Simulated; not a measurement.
# Sn4Li4Mg4Pd4, PBE: a self-consistent calculation at fixed positions

Program: an electronic-structure code (development build), plane waves with its own PAW datasets. The cell is disordered. It was generated, and needn't be a real material.

## Input

Lengths are in Å, energies in eV and positions fractional. Keys for the starting density, mixing and convergence are left out.

```yaml
crystal:
  lattice:
    - [6.847949, -1.249997, -0.842857]
    - [-0.611748, 6.965245, 1.485663]
    - [0.5251, -1.003552, 6.001343]
  atoms:
    - { symbol: Sn, position: [0.735025, 0.19395, 0.287823] }
    - { symbol: Sn, position: [0.372003, 0.299473, 0.001645] }
    - { symbol: Sn, position: [0.782885, 0.04747, 0.673157] }
    - { symbol: Sn, position: [0.433298, 0.292415, 0.46213] }
    - { symbol: Li, position: [0.739857, 0.333965, 0.899381] }
    - { symbol: Li, position: [0.114794, 0.3611, 0.298192] }
    - { symbol: Li, position: [0.686539, 0.788736, 0.224325] }
    - { symbol: Li, position: [0.129583, 0.373597, 0.704223] }
    - { symbol: Mg, position: [0.920844, 0.705409, 0.914564] }
    - { symbol: Mg, position: [0.981814, 0.073334, 0.045294] }
    - { symbol: Mg, position: [0.155316, 0.015688, 0.680328] }
    - { symbol: Mg, position: [0.266899, 0.622719, 0.998719] }
    - { symbol: Pd, position: [0.41101, 0.964618, 0.140669] }
    - { symbol: Pd, position: [0.417838, 0.814947, 0.624662] }
    - { symbol: Pd, position: [0.058212, 0.808859, 0.321348] }
    - { symbol: Pd, position: [0.825919, 0.505024, 0.525567] }
kpoints:
  mp_grid: { grid: [3, 3, 3], shift: [0.0, 0.0, 0.5] }
magnetization:
  spin_polarized: false
scf:
  occupations: { method: fermi_dirac }
  lower_state_search: "off"
hamiltonian:
  pseudopotentials: { kind: paw }
  xc: pbe
basis:
  ecutwfc: 420
```

## Result

- Free energy: -60500.7733 eV per cell, -3781.2983 eV per atom (its zero depends on the PAW datasets)
- Energy extrapolated to zero smearing: -60500.6819 eV per cell
- Valence electrons: 180
- k-points at the start of the run: 14
- Spin: not polarised

Electrons near each atom are the smooth valence density's integral over a sphere (radii in Å: Sn 1.40, Li 1.40, Mg 1.40, Pd 1.40). The spheres may overlap, only waves up to 11 Å⁻¹ are summed, and the values aren't ionic charges.

| Atom | Electrons |
|---|---|
| Sn 1 | 12.66 |
| Sn 2 | 12.52 |
| Sn 3 | 12.48 |
| Sn 4 | 12.39 |
| Li 5 | 3.07 |
| Li 6 | 2.98 |
| Li 7 | 2.75 |
| Li 8 | 2.95 |
| Mg 9 | 9.05 |
| Mg 10 | 9.36 |
| Mg 11 | 9.26 |
| Mg 12 | 9.17 |
| Pd 13 | 17.38 |
| Pd 14 | 17.15 |
| Pd 15 | 17.30 |
| Pd 16 | 17.29 |

Long-wave Fourier components of the smooth valence density, as the integral over the cell of the density times exp(-iG·r), in electrons:

| h k l | d, Å | Re | Im |
|---|---|---|---|
| 0 1 0 | 6.853 | 25.1 | 2.30 |
| 1 0 0 | 6.727 | 0.05 | -7.50 |
| 0 0 1 | 6.103 | -9.72 | -7.70 |
| 1 -1 0 | 5.666 | -19.2 | -23.9 |
| 0 1 1 | 4.644 | 1.50 | -6.47 |
| 1 0 1 | 4.533 | -2.52 | -18.5 |
| 1 0 -1 | 4.507 | 2.25 | -20.0 |
| 0 1 -1 | 4.476 | 12.2 | 3.96 |
| 1 1 0 | 4.239 | 9.37 | 5.98 |
| 1 -1 -1 | 4.207 | 27.1 | 2.69 |
| 1 -1 1 | 4.100 | -5.19 | 21.2 |
| 1 1 1 | 3.526 | 11.6 | 11.3 |
| 1 -2 0 | 3.476 | -9.31 | 31.7 |
| 1 1 -1 | 3.439 | -16.3 | 16.9 |

This state isn't known to be the ground state.
